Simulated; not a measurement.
# Ag4Ta2Se8K2, PBE: a self-consistent calculation at fixed positions

Program: an electronic-structure code (development build), plane waves with its own PAW datasets. The cell matches entry 1509660 of the Crystallography Open Database, at 0.980 times its volume per atom.

## Input

Lengths are in Å, energies in eV and positions fractional. Keys for the starting density, mixing and convergence are left out.

```yaml
crystal:
  lattice:
    - [-7.75836, 0.0, 0.0]
    - [0.0, 0.0, 5.692193]
    - [0.0, 9.43881, 2.846096]
  atoms:
    - { symbol: Ag, position: [0.75, 0.80683, 0.21514] }
    - { symbol: Ag, position: [0.25, 0.02197, 0.78486] }
    - { symbol: Ta, position: [0.75, 0.29605, 0.22026] }
    - { symbol: Ta, position: [0.25, 0.51631, 0.77974] }
    - { symbol: Se, position: [0.75, 0.43802, 0.42476] }
    - { symbol: Se, position: [0.25, 0.86278, 0.57524] }
    - { symbol: K, position: [0.75, 0.83527, 0.63326] }
    - { symbol: K, position: [0.25, 0.46853, 0.36674] }
    - { symbol: Se, position: [0.75, 0.64392, 0.0073] }
    - { symbol: Se, position: [0.25, 0.65122, 0.9927] }
    - { symbol: Ag, position: [0.0, 0.3881, 0.0] }
    - { symbol: Ag, position: [0.5, 0.3881, 0.0] }
    - { symbol: Se, position: [0.00584, 0.04716, 0.21884] }
    - { symbol: Se, position: [0.99416, 0.266, 0.78116] }
    - { symbol: Se, position: [0.49416, 0.04716, 0.21884] }
    - { symbol: Se, position: [0.50584, 0.266, 0.78116] }
kpoints:
  mp_grid: { grid: [3, 4, 2], shift: [0.0, 0.5, 0.5] }
magnetization:
  spin_polarized: false
scf:
  occupations: { method: fermi_dirac }
  lower_state_search: "off"
hamiltonian:
  pseudopotentials: { kind: paw }
  xc: pbe
basis:
  ecutwfc: 420
```

## Result

- Free energy: -97062.9359 eV per cell, -6066.4335 eV per atom (its zero depends on the PAW datasets)
- Energy extrapolated to zero smearing: -97062.9358 eV per cell
- Valence electrons: 248
- k-points at the start of the run: 8
- Spin: not polarised

Electrons near each atom are the smooth valence density's integral over a sphere (radii in Å: Ag 1.40, Ta 1.40, Se 1.40, K 1.40). The spheres may overlap, only waves up to 11 Å⁻¹ are summed, and the values aren't ionic charges.

| Atom | Electrons |
|---|---|
| Ag 1 | 18.48 |
| Ag 2 | 18.48 |
| Ta 3 | 11.49 |
| Ta 4 | 11.49 |
| Se 5 | 15.18 |
| Se 6 | 15.18 |
| K 7 | 7.80 |
| K 8 | 7.80 |
| Se 9 | 15.35 |
| Se 10 | 15.35 |
| Ag 11 | 18.49 |
| Ag 12 | 18.49 |
| Se 13 | 15.26 |
| Se 14 | 15.26 |
| Se 15 | 15.26 |
| Se 16 | 15.26 |

Long-wave Fourier components of the smooth valence density, as its integral over the cell times exp(-iG·r), in electrons:

| h k l | d, Å | Re | Im |
|---|---|---|---|
| 0 0 1 | 9.439 | 52.7 | 0.00 |
| 1 0 1 | 5.994 | 55.4 | 0.00 |
| 1 0 -1 | 5.994 | -55.4 | 0.00 |
| 0 1 0 | 5.450 | -16.2 | -20.6 |
| 0 1 1 | 5.450 | -16.2 | -20.6 |
| 0 0 2 | 4.719 | -23.3 | 0.00 |
| 1 1 0 | 4.460 | 2.35 | -16.1 |
| 1 1 1 | 4.460 | -2.35 | 16.1 |
| 1 -1 0 | 4.460 | -2.35 | -16.1 |
| 1 -1 -1 | 4.460 | 2.35 | 16.1 |
| 0 1 2 | 4.221 | -39.7 | -4.18 |
| 0 1 -1 | 4.221 | -39.7 | -4.18 |
| 1 0 2 | 4.032 | 12.2 | 0.00 |
| 1 0 -2 | 4.032 | -12.2 | 0.00 |

This state isn't known to be the ground state.
